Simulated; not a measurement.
# B2Ta, PBE with spin-orbit coupling: a self-consistent calculation at fixed positions

Program: an electronic-structure code (development build), plane waves with its own PAW datasets. The cell matches entry 1510842 of the Crystallography Open Database, at 1.024 times its volume per atom.

## Input

Lengths are in Å, energies in eV and positions fractional. Keys for the starting density, mixing and convergence are left out.

```yaml
crystal:
  lattice:
    - [3.08409028, 0.0, 0.0]
    - [-1.54204514, 2.67090281, 0.0]
    - [0.0, 0.0, 3.31892461]
  atoms:
    - { symbol: B, position: [0.3333, 0.6667, 0.5] }
    - { symbol: B, position: [0.6666, 0.3333, 0.5] }
    - { symbol: Ta, position: [0.0, 0.0, 0.0] }
kpoints:
  mp_grid: { grid: [7, 7, 5], shift: [0.0, 0.0, 0.5] }
magnetization:
  noncollinear: true
  spin_orbit: true
scf:
  occupations: { method: fermi_dirac }
hamiltonian:
  pseudopotentials: { kind: paw_fr }
  xc: pbe
basis:
  ecutwfc: 420
```

## Result

- Free energy: -10268.6137 eV per cell, -3422.8712 eV per atom (its zero depends on the PAW datasets)
- Energy extrapolated to zero smearing: -10268.5999 eV per cell
- Valence electrons: 19
- k-points at the start of the run: 48
- Spin: spinor wavefunctions, with every site's spin moment under 0.01 μB

Electrons near each atom are the smooth valence density's integral over a sphere (radii in Å: B 1.15, Ta 1.40). The spheres may overlap, only waves up to 11 Å⁻¹ are summed, and the values aren't ionic charges.

| Atom | Electrons |
|---|---|
| B 1 | 3.47 |
| B 2 | 3.47 |
| Ta 3 | 11.62 |

Long-wave Fourier components of the smooth valence density, as its integral over the cell times exp(-iG·r), in electrons:

| h k l | d, Å | Re | Im |
|---|---|---|---|
| 0 0 1 | 3.319 | 4.16 | 0.00 |
| 0 1 0 | 2.671 | 4.47 | 0.00 |
| 1 0 0 | 2.671 | 4.47 | 0.00 |
| 1 -1 0 | 2.671 | 4.47 | 0.00 |
| 0 1 1 | 2.081 | 4.34 | 0.00 |
| 0 1 -1 | 2.081 | 4.34 | 0.00 |
| 1 0 1 | 2.081 | 4.34 | 0.00 |
| 1 0 -1 | 2.081 | 4.34 | 0.00 |
| 1 -1 1 | 2.081 | 4.34 | 0.00 |
| 1 -1 -1 | 2.081 | 4.34 | 0.00 |
| 0 0 2 | 1.659 | 2.57 | 0.00 |
| 1 1 0 | 1.542 | 1.87 | 0.00 |
| 1 -2 0 | 1.542 | 1.87 | 0.00 |
| 2 -1 0 | 1.542 | 1.87 | 0.00 |

This state isn't known to be the ground state.
